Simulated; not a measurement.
# Pt2Co2F12, PBE +U: a self-consistent calculation at fixed positions

Program: an electronic-structure code (development build), plane waves with its own PAW datasets. The cell matches entry 1536613 of the Crystallography Open Database, at 1.045 times its volume per atom.

## Input

Lengths are in Å, energies in eV and positions fractional. Keys for the starting density, mixing and convergence are left out.

```yaml
crystal:
  lattice:
    - [0.0, 2.92981727, 9.34398131]
    - [-2.53728858, -1.46489849, 9.34398131]
    - [2.53728858, -1.46489849, 9.34398131]
  atoms:
    - { symbol: Pt, position: [0.0, 0.0, 0.0] }
    - { symbol: Pt, position: [0.5, 0.5, 0.5] }
    - { symbol: Co, position: [0.25, 0.25, 0.25], spin: 3.0 }
    - { symbol: Co, position: [0.75, 0.75, 0.75], spin: -3.0 }
    - { symbol: F, position: [0.0005, 0.6395, 0.2355] }
    - { symbol: F, position: [0.5005, 0.1395, 0.7355] }
    - { symbol: F, position: [0.2355, 0.0005, 0.6395] }
    - { symbol: F, position: [0.7355, 0.5005, 0.1395] }
    - { symbol: F, position: [0.1395, 0.7355, 0.5005] }
    - { symbol: F, position: [0.6395, 0.2355, 0.0005] }
    - { symbol: F, position: [0.4995, 0.8605, 0.2645] }
    - { symbol: F, position: [0.9995, 0.3605, 0.7645] }
    - { symbol: F, position: [0.2645, 0.4995, 0.8605] }
    - { symbol: F, position: [0.7645, 0.9995, 0.3605] }
    - { symbol: F, position: [0.3605, 0.7645, 0.9995] }
    - { symbol: F, position: [0.8605, 0.2645, 0.4995] }
kpoints:
  mp_grid: { grid: [4, 4, 4], shift: [0.0, 0.0, 0.0] }
magnetization:
  spin_polarized: true
scf:
  occupations: { method: fermi_dirac }
hamiltonian:
  pseudopotentials: { kind: paw }
  xc: pbe
  hubbard:
    projectors: all-electron-ortho-atomic
    sites: [{ species: Co, l: d, u: 6.25, j: 0.65 }]
basis:
  ecutwfc: 420
```

## Result

- Free energy: -44988.0864 eV per cell, -2811.7554 eV per atom (its zero depends on the PAW datasets)
- Energy extrapolated to zero smearing: -44988.0864 eV per cell
- Valence electrons: 154
- k-points at the start of the run: 14
- Spin: collinear
- Total spin moment of the cell: about 0.0 μB

Electrons near each atom are the smooth valence density's integral over a sphere (radii in Å: Pt 1.40, Co 1.39, F 0.96). The spheres may overlap, only waves up to 11 Å⁻¹ are summed, and the values aren't ionic charges. The spin moments are the program's own, from other spheres that don't overlap.

| Atom | Electrons | Spin moment, μB |
|---|---|---|
| Pt 1 | 17.77 | 0.00 |
| Pt 2 | 17.77 | 0.00 |
| Co 3 | 16.40 | 2.63 |
| Co 4 | 16.40 | -2.63 |
| F 5 | 6.75 | 0.01 |
| F 6 | 6.75 | -0.01 |
| F 7 | 6.75 | 0.01 |
| F 8 | 6.75 | -0.01 |
| F 9 | 6.75 | -0.01 |
| F 10 | 6.75 | 0.01 |
| F 11 | 6.75 | 0.01 |
| F 12 | 6.75 | -0.01 |
| F 13 | 6.75 | 0.01 |
| F 14 | 6.75 | -0.01 |
| F 15 | 6.75 | -0.01 |
| F 16 | 6.75 | 0.01 |

Long-wave Fourier components of the smooth valence density, as its integral over the cell times exp(-iG·r), in electrons:

| h k l | d, Å | Re | Im |
|---|---|---|---|
| 2 2 2 | 4.672 | -0.45 | 0.00 |
| 0 1 1 | 4.193 | 2.42 | 0.00 |
| 1 0 1 | 4.193 | 2.42 | 0.00 |
| 1 1 0 | 4.193 | 2.42 | 0.00 |
| 1 1 2 | 3.723 | 63.1 | 0.00 |
| 1 2 1 | 3.723 | 63.1 | 0.00 |
| 2 1 1 | 3.723 | 63.1 | 0.00 |
| 2 3 3 | 2.740 | 33.1 | 0.00 |
| 3 3 2 | 2.740 | 33.1 | 0.00 |
| 3 2 3 | 2.740 | 33.1 | 0.00 |
| 0 1 -1 | 2.537 | 13.6 | 0.00 |
| 1 0 -1 | 2.537 | 13.6 | 0.00 |
| 1 -1 0 | 2.537 | 13.6 | 0.00 |
| 3 3 4 | 2.363 | -8.06 | 0.00 |

This state isn't known to be the ground state.
